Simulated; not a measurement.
# Rb2CdSe2O6, r2SCAN: a self-consistent calculation at fixed positions

Program: an electronic-structure code (development build), plane waves with its own PAW datasets. The cell is a known structure type with other elements put in, at an estimated volume. It was generated, and needn't be a real material.

## Input

Lengths are in Å, energies in eV and positions fractional. Keys for the starting density, mixing and convergence are left out.

```yaml
crystal:
  lattice:
    - [5.817263, 0.0, 0.0]
    - [-2.908632, 5.037903, 0.0]
    - [-2.908632, 1.679301, 6.923945]
  atoms:
    - { symbol: Rb, position: [0.80169, 0.19831, 0.40497] }
    - { symbol: Rb, position: [0.19831, 0.80169, 0.59503] }
    - { symbol: Cd, position: [0.0, 0.0, 0.0] }
    - { symbol: Se, position: [0.63057, 0.36943, 0.89161] }
    - { symbol: Se, position: [0.36943, 0.63057, 0.10839] }
    - { symbol: O, position: [0.74897, 0.25103, 0.78901] }
    - { symbol: O, position: [0.74897, 0.70893, 0.78901] }
    - { symbol: O, position: [0.29107, 0.25103, 0.78901] }
    - { symbol: O, position: [0.25103, 0.74897, 0.21099] }
    - { symbol: O, position: [0.70893, 0.74897, 0.21099] }
    - { symbol: O, position: [0.25103, 0.29107, 0.21099] }
kpoints:
  mp_grid: { grid: [4, 4, 3], shift: [0.5, 0.5, 0.5] }
magnetization:
  spin_polarized: false
scf:
  occupations: { method: fermi_dirac }
  lower_state_search: "off"
hamiltonian:
  pseudopotentials: { kind: paw }
  xc: r2scan
basis:
  ecutwfc: 500
```

## Result

- Free energy: -29191.6611 eV per cell, -2653.7874 eV per atom (its zero depends on the PAW datasets)
- Energy extrapolated to zero smearing: -29191.6611 eV per cell
- Valence electrons: 106
- k-points at the start of the run: 16
- Spin: not polarised

Electrons near each atom are the smooth valence density's integral over a sphere (radii in Å: Rb 1.40, Cd 1.40, Se 1.40, O 0.95). The spheres may overlap, only waves up to 11 Å⁻¹ are summed, and the values aren't ionic charges.

| Atom | Electrons |
|---|---|
| Rb 1 | 7.44 |
| Rb 2 | 7.44 |
| Cd 3 | 18.58 |
| Se 4 | 16.92 |
| Se 5 | 16.92 |
| O 6 | 5.77 |
| O 7 | 5.77 |
| O 8 | 5.77 |
| O 9 | 5.77 |
| O 10 | 5.77 |
| O 11 | 5.77 |

Long-wave Fourier components of the smooth valence density, as its integral over the cell times exp(-iG·r), in electrons:

| h k l | d, Å | Re | Im |
|---|---|---|---|
| 0 0 1 | 6.924 | 36.8 | 0.00 |
| 0 1 0 | 4.896 | -0.16 | 0.00 |
| 1 0 0 | 4.896 | -0.16 | 0.00 |
| 1 -1 -1 | 4.896 | -0.18 | 0.00 |
| 0 1 1 | 4.533 | 14.9 | 0.00 |
| 1 0 -1 | 4.533 | 14.9 | 0.00 |
| 1 -1 0 | 4.533 | 14.9 | 0.00 |
| 0 1 -1 | 3.616 | -16.1 | 0.00 |
| 1 0 1 | 3.616 | -16.1 | 0.00 |
| 1 -1 -2 | 3.616 | -16.1 | 0.00 |
| 0 0 2 | 3.462 | -2.75 | 0.00 |
| 0 1 2 | 3.205 | 42.2 | 0.00 |
| 1 0 -2 | 3.205 | 42.2 | 0.00 |
| 1 -1 1 | 3.205 | 42.2 | 0.00 |

This state isn't known to be the ground state.
